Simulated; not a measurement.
# CsF3Gd, PBE with spin-orbit coupling: a self-consistent calculation at fixed positions

Program: an electronic-structure code (development build), plane waves with its own PAW datasets. The cell is a known structure type with other elements put in, then strained and with its atoms displaced. It was generated, and needn't be a real material.

## Input

Lengths are in Å, energies in eV and positions fractional. Keys for the starting density, mixing and convergence are left out.

```yaml
crystal:
  lattice:
    - [4.768597, -0.002258, 0.04338]
    - [-0.002258, 4.888609, 0.004843]
    - [0.04338, 0.004843, 4.819049]
  atoms:
    - { symbol: Cs, position: [0.49566, 0.498616, 0.497913] }
    - { symbol: F, position: [0.501358, 0.006436, 0.998733] }
    - { symbol: F, position: [0.012926, 0.497053, 0.999999] }
    - { symbol: F, position: [0.999539, 0.989504, 0.499604] }
    - { symbol: Gd, position: [0.985661, 0.994711, 0.004569], spin: 7, spin_axis: [0.009, 0.001, 0.99996] }
kpoints:
  mp_grid: { grid: [4, 4, 4], shift: [0.0, 0.5, 0.5] }
magnetization:
  noncollinear: true
  spin_orbit: true
scf:
  occupations: { method: fermi_dirac }
hamiltonian:
  pseudopotentials: { kind: paw_fr }
  xc: pbe
basis:
  ecutwfc: 420
```

## Result

- Free energy: -17449.7351 eV per cell, -3489.9470 eV per atom (its zero depends on the PAW datasets)
- Energy extrapolated to zero smearing: -17449.6478 eV per cell
- Valence electrons: 48
- k-points at the start of the run: 64
- Spin: spinor wavefunctions
- Total spin moment of the cell: about (0.5, 0.0, 6.5) μB

Electrons near each atom are the smooth valence density's integral over a sphere (radii in Å: Cs 1.40, F 0.96, Gd 1.40). The spheres may overlap, only waves up to 11 Å⁻¹ are summed, and the values aren't ionic charges. The spin moments are the program's own, under a smooth weight round each atom that overlaps its neighbours', so an atom can show some of a neighbour's spin and they needn't add up to the total.

| Atom | Electrons | Spin moment (x, y, z), μB |
|---|---|---|
| Cs 1 | 6.68 | 0.00, 0.00, 0.00 |
| F 2 | 6.69 | 0.01, 0.00, 0.07 |
| F 3 | 6.68 | 0.00, 0.00, 0.05 |
| F 4 | 6.69 | 0.00, 0.00, 0.06 |
| Gd 5 | 15.74 | 0.43, 0.02, 6.10 |

Long-wave Fourier components of the smooth valence density, as its integral over the cell times exp(-iG·r), in electrons:

| h k l | d, Å | Re | Im |
|---|---|---|---|
| 0 1 0 | 4.889 | 14.8 | 0.46 |
| 0 0 1 | 4.818 | 14.8 | -0.44 |
| 1 0 0 | 4.768 | 14.8 | 0.65 |
| 0 1 1 | 3.435 | 9.57 | -0.57 |
| 0 1 -1 | 3.428 | 9.53 | -0.06 |
| 1 0 1 | 3.420 | 9.50 | 0.36 |
| 1 -1 0 | 3.415 | 9.51 | 0.76 |
| 1 1 0 | 3.412 | 9.41 | 2.63 |
| 1 0 -1 | 3.359 | 9.22 | 1.04 |
| 1 1 1 | 2.803 | -8.53 | 0.99 |
| 1 -1 1 | 2.801 | -8.48 | 0.84 |
| 1 -1 -1 | 2.771 | -8.43 | 1.58 |
| 1 1 -1 | 2.766 | -8.50 | 1.73 |
| 0 2 0 | 2.444 | 24.9 | 1.04 |

This state isn't known to be the ground state.
